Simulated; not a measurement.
# Al2B2O6, HSE06: a self-consistent calculation at fixed positions

Program: an electronic-structure code (development build), plane waves with its own PAW datasets. The cell matches entry 9011180 of the Crystallography Open Database, at 1.007 times its volume per atom.

## Input

Lengths are in Å, energies in eV and positions fractional. Keys for the starting density, mixing and convergence are left out.

```yaml
crystal:
  lattice:
    - [4.474354, 0.0, 0.0]
    - [-2.237177, 3.87491, 0.0]
    - [-2.237177, 1.291637, 4.592503]
  atoms:
    - { symbol: Al, position: [0.0, 0.0, 0.0] }
    - { symbol: Al, position: [0.5, 0.5, 0.5] }
    - { symbol: B, position: [0.25, 0.75, 0.75] }
    - { symbol: B, position: [0.75, 0.25, 0.25] }
    - { symbol: O, position: [0.94093, 0.75, 0.75] }
    - { symbol: O, position: [0.25, 0.44093, 0.75] }
    - { symbol: O, position: [0.55907, 0.05907, 0.75] }
    - { symbol: O, position: [0.05907, 0.25, 0.25] }
    - { symbol: O, position: [0.75, 0.55907, 0.25] }
    - { symbol: O, position: [0.44093, 0.94093, 0.25] }
kpoints:
  mp_grid: { grid: [3, 3, 3], shift: [0, 0, 0] }
magnetization:
  spin_polarized: false
scf:
  occupations: { method: fermi_dirac, width: 0.0945 }
hamiltonian:
  pseudopotentials: { kind: paw }
  xc: hse06
basis:
  ecutwfc: 420
```

## Result

The hybrid ran on the mesh above. Its free energy and density were then corrected to a 5×5×4 mesh, by adding the change that a PBE run showed between the two meshes.

- Free energy: -4804.0641 eV per cell, -480.4064 eV per atom (its zero depends on the PAW datasets)
- Valence electrons: 48
- k-points at the start of the run: 6
- Spin: not polarised

Electrons near each atom are the smooth valence density's integral over a sphere (radii in Å: Al 1.40, B 1.15, O 0.95). The spheres may overlap, only waves up to 11 Å⁻¹ are summed, and the values aren't ionic charges.

| Atom | Electrons |
|---|---|
| Al 1 | 3.50 |
| Al 2 | 3.50 |
| B 3 | 5.25 |
| B 4 | 5.25 |
| O 5 | 6.01 |
| O 6 | 6.01 |
| O 7 | 6.01 |
| O 8 | 6.01 |
| O 9 | 6.01 |
| O 10 | 6.01 |

Long-wave Fourier components of the smooth valence density, as its integral over the cell times exp(-iG·r), in electrons:

| h k l | d, Å | Re | Im |
|---|---|---|---|
| 0 1 1 | 3.377 | -4.07 | 0.00 |
| 1 0 -1 | 3.377 | -4.07 | 0.00 |
| 1 -1 0 | 3.377 | -4.07 | 0.00 |
| 1 0 1 | 2.574 | 4.29 | 0.00 |
| 0 1 -1 | 2.574 | 4.29 | 0.00 |
| 1 -1 -2 | 2.574 | 4.29 | 0.00 |
| 0 0 2 | 2.296 | -23.4 | 0.00 |
| 1 1 0 | 2.237 | -9.19 | 0.00 |
| 2 -1 -1 | 2.237 | -9.19 | 0.00 |
| 1 -2 -1 | 2.237 | -9.19 | 0.00 |
| 1 1 1 | 2.011 | -15.9 | 0.00 |
| 1 1 -1 | 2.011 | 15.9 | 0.00 |
| 2 -1 0 | 2.011 | 15.9 | 0.00 |
| 2 -1 -2 | 2.011 | -15.9 | 0.00 |

This state isn't known to be the ground state.
